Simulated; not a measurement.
# Mn, a composed functional: a self-consistent calculation at fixed positions

Program: an electronic-structure code (development build), plane waves with its own PAW datasets. The cell matches entry 9008591 of the Crystallography Open Database, at 1.058 times its volume per atom.

## Input

Lengths are in Å, energies in eV and positions fractional. Keys for the starting density, mixing and convergence are left out.

```yaml
crystal:
  lattice:
    - [-1.569763, 1.569763, 1.569763]
    - [1.569763, -1.569763, 1.569763]
    - [1.569763, 1.569763, -1.569763]
  atoms:
    - { symbol: Mn, position: [0.0, 0.0, 0.0] }
kpoints:
  mp_grid: { grid: [8, 8, 8], shift: [0.5, 0.5, 0.5] }
magnetization:
  spin_polarized: false
scf:
  occupations: { method: fermi_dirac }
  lower_state_search: "off"
hamiltonian:
  pseudopotentials: { kind: paw }
  xc: { exchange: { slater: 0.24, rpbe: 0.76 }, correlation: pbe }
basis:
  ecutwfc: 420
```

## Result

- Free energy: -3881.1135 eV per cell, -3881.1135 eV per atom (its zero depends on the PAW datasets)
- Energy extrapolated to zero smearing: -3881.0544 eV per cell
- Valence electrons: 15
- k-points at the start of the run: 26
- Spin: not polarised

Electrons near each atom are the smooth valence density's integral over a sphere (radii in Å: Mn 1.40). The spheres may overlap, only waves up to 11 Å⁻¹ are summed, and the values aren't ionic charges.

| Atom | Electrons |
|---|---|
| Mn 1 | 14.24 |

Long-wave Fourier components of the smooth valence density, as its integral over the cell times exp(-iG·r), in electrons:

| h k l | d, Å | Re | Im |
|---|---|---|---|
| 0 0 1 | 2.220 | 8.20 | 0.00 |
| 0 1 0 | 2.220 | 8.20 | 0.00 |
| 0 1 -1 | 2.220 | 8.20 | 0.00 |
| 1 0 0 | 2.220 | 8.20 | 0.00 |
| 1 0 -1 | 2.220 | 8.20 | 0.00 |
| 1 -1 0 | 2.220 | 8.20 | 0.00 |
| 1 1 -1 | 1.570 | 5.54 | 0.00 |
| 1 -1 1 | 1.570 | 5.54 | 0.00 |
| 1 -1 -1 | 1.570 | 5.54 | 0.00 |
| 0 1 1 | 1.282 | 3.95 | 0.00 |
| 0 1 -2 | 1.282 | 3.95 | 0.00 |
| 0 2 -1 | 1.282 | 3.95 | 0.00 |
| 1 0 1 | 1.282 | 3.95 | 0.00 |
| 1 0 -2 | 1.282 | 3.95 | 0.00 |

This state isn't known to be the ground state.
